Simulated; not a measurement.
# Se4Mo2Cd2C2O6, PBE: a self-consistent calculation at fixed positions

Program: an electronic-structure code (development build), plane waves with its own PAW datasets. The cell is a stack of two films. It was generated, and needn't be a real material.

## Input

Lengths are in Å, energies in eV and positions fractional. Keys for the starting density, mixing and convergence are left out.

```yaml
crystal:
  lattice:
    - [4.112558, -0.045233, 0.014133]
    - [2.017101, 3.458589, 0.005116]
    - [0.058639, -0.009346, 17.218863]
  atoms:
    - { symbol: Se, position: [0.58925, 0.407517, 0.307316], spin: 0.6 }
    - { symbol: Se, position: [0.928425, 0.748104, 0.061279], spin: 0.6 }
    - { symbol: Se, position: [0.586776, 0.404579, 0.427014], spin: 0.6 }
    - { symbol: Se, position: [0.920692, 0.751326, 0.18187], spin: 0.6 }
    - { symbol: Mo, position: [0.597402, 0.385063, 0.118759], spin: 2.0 }
    - { symbol: Mo, position: [0.939639, 0.716754, 0.363867], spin: 3.0 }
    - { symbol: Cd, position: [0.956892, 0.560387, 0.918511], spin: 0.6 }
    - { symbol: Cd, position: [0.294194, 0.890295, 0.68431], spin: 0.6 }
    - { symbol: C, position: [0.620161, 0.226365, 0.803947], spin: 0.6 }
    - { symbol: C, position: [0.961455, 0.556038, 0.572195], spin: 0.6 }
    - { symbol: O, position: [0.141182, 0.227409, 0.802297], spin: 0.6 }
    - { symbol: O, position: [0.136729, 0.716922, 0.801714], spin: 0.6 }
    - { symbol: O, position: [0.642919, 0.7226, 0.799548], spin: 0.6 }
    - { symbol: O, position: [0.451154, 0.568273, 0.574611], spin: 0.6 }
    - { symbol: O, position: [0.459534, 0.062749, 0.569533], spin: 0.6 }
    - { symbol: O, position: [0.991301, 0.038692, 0.574366], spin: 0.6 }
kpoints:
  mp_grid: { grid: [5, 5, 1], shift: [0.5, 0.5, 0.5] }
magnetization:
  spin_polarized: true
scf:
  occupations: { method: fermi_dirac }
  lower_state_search: "off"
hamiltonian:
  pseudopotentials: { kind: paw }
  xc: pbe
basis:
  ecutwfc: 420
```

## Result

- Free energy: -52165.5805 eV per cell, -3260.3488 eV per atom (its zero depends on the PAW datasets)
- Valence electrons: 176
- Spin: collinear
- Total spin moment of the cell: about 1.2 μB

Electrons near each atom are the smooth valence density's integral over a sphere (radii in Å: Se 1.40, Mo 1.40, Cd 1.40, C 1.06, O 0.95). The spheres may overlap, only waves up to 11 Å⁻¹ are summed, and the values aren't ionic charges. The spin moments are the program's own, from other spheres that don't overlap.

| Atom | Electrons | Spin moment, μB |
|---|---|---|
| Se 1 | 15.63 | 0.01 |
| Se 2 | 15.68 | 0.00 |
| Se 3 | 15.47 | 0.00 |
| Se 4 | 15.57 | 0.00 |
| Mo 5 | 12.81 | -0.04 |
| Mo 6 | 12.77 | -0.66 |
| Cd 7 | 18.68 | 0.00 |
| Cd 8 | 18.73 | 0.01 |
| C 9 | 3.12 | 0.43 |
| C 10 | 3.06 | 0.34 |
| O 11 | 5.42 | 0.12 |
| O 12 | 5.43 | 0.11 |
| O 13 | 5.41 | 0.13 |
| O 14 | 5.40 | 0.11 |
| O 15 | 5.37 | 0.18 |
| O 16 | 5.39 | 0.14 |

Long-wave Fourier components of the smooth valence density, as its integral over the cell times exp(-iG·r), in electrons:

| h k l | d, Å | Re | Im |
|---|---|---|---|
| 0 0 1 | 17.219 | -0.78 | -3.71 |
| 0 0 2 | 8.609 | -8.87 | -1.73 |
| 0 0 3 | 5.739 | 1.24 | -11.5 |
| 0 0 4 | 4.305 | -31.3 | -9.80 |
| 1 0 0 | 3.575 | 11.6 | 18.3 |
| 1 1 0 | 3.506 | 8.15 | 16.8 |
| 1 0 1 | 3.505 | 67.4 | 13.9 |
| 1 0 -1 | 3.496 | -2.96 | 8.31 |
| 0 1 0 | 3.481 | -28.9 | 30.0 |
| 0 0 5 | 3.444 | 0.75 | 14.7 |
| 1 1 1 | 3.439 | 3.45 | 2.23 |
| 1 1 -1 | 3.432 | -62.4 | 30.1 |
| 0 1 -1 | 3.412 | -5.77 | -7.43 |
| 0 1 1 | 3.411 | -14.8 | 38.8 |

This state isn't known to be the ground state.
